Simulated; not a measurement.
# Sc2Hg2, r2SCAN: a self-consistent calculation at fixed positions

Program: an electronic-structure code (development build), plane waves with its own PAW datasets. The cell is strained, with displaced atoms. It was generated, and needn't be a real material.

## Input

Lengths are in Å, energies in eV and positions fractional. Keys for the starting density, mixing and convergence are left out.

```yaml
crystal:
  lattice:
    - [6.971141, 0.001283, -0.089726]
    - [0.000641, 3.49292, 0.008123]
    - [-0.044863, 0.008123, 3.517824]
  atoms:
    - { symbol: Sc, position: [0.236776, 0.516399, 0.470171] }
    - { symbol: Sc, position: [0.749771, 0.491748, 0.524978] }
    - { symbol: Hg, position: [0.994653, 0.985212, 0.011476] }
    - { symbol: Hg, position: [0.499211, 0.994907, 0.99843] }
kpoints:
  mp_grid: { grid: [3, 5, 5], shift: [0.0, 0.0, 0.5] }
magnetization:
  spin_polarized: false
scf:
  occupations: { method: fermi_dirac }
  lower_state_search: "off"
hamiltonian:
  pseudopotentials: { kind: paw }
  xc: r2scan
basis:
  ecutwfc: 500
```

## Result

- Free energy: -31938.8240 eV per cell, -7984.7060 eV per atom (its zero depends on the PAW datasets)
- Energy extrapolated to zero smearing: -31938.7685 eV per cell
- Valence electrons: 62
- k-points at the start of the run: 38
- Spin: not polarised

Electrons near each atom are the smooth valence density's integral over a sphere (radii in Å: Sc 1.40, Hg 1.40). The spheres may overlap, only waves up to 11 Å⁻¹ are summed, and the values aren't ionic charges.

| Atom | Electrons |
|---|---|
| Sc 1 | 9.40 |
| Sc 2 | 9.40 |
| Hg 3 | 18.79 |
| Hg 4 | 18.74 |

Long-wave Fourier components of the smooth valence density, as its integral over the cell times exp(-iG·r), in electrons:

| h k l | d, Å | Re | Im |
|---|---|---|---|
| 1 0 0 | 6.969 | 0.78 | 0.55 |
| 0 0 1 | 3.517 | 14.2 | -1.10 |
| 0 1 0 | 3.493 | 14.0 | 2.13 |
| 2 0 0 | 3.485 | 14.1 | -0.11 |
| 1 0 -1 | 3.173 | 1.65 | 1.49 |
| 1 1 0 | 3.123 | 0.38 | 1.16 |
| 1 -1 0 | 3.122 | -1.56 | -0.53 |
| 1 0 1 | 3.108 | -2.75 | -0.85 |
| 2 0 -1 | 2.508 | 31.3 | 2.18 |
| 0 1 1 | 2.484 | 31.1 | 0.54 |
| 0 1 -1 | 2.473 | 30.5 | 1.51 |
| 2 1 0 | 2.467 | 30.8 | 2.68 |
| 2 -1 0 | 2.466 | 30.7 | 0.63 |
| 2 0 1 | 2.444 | 30.2 | 1.14 |

This state isn't known to be the ground state.
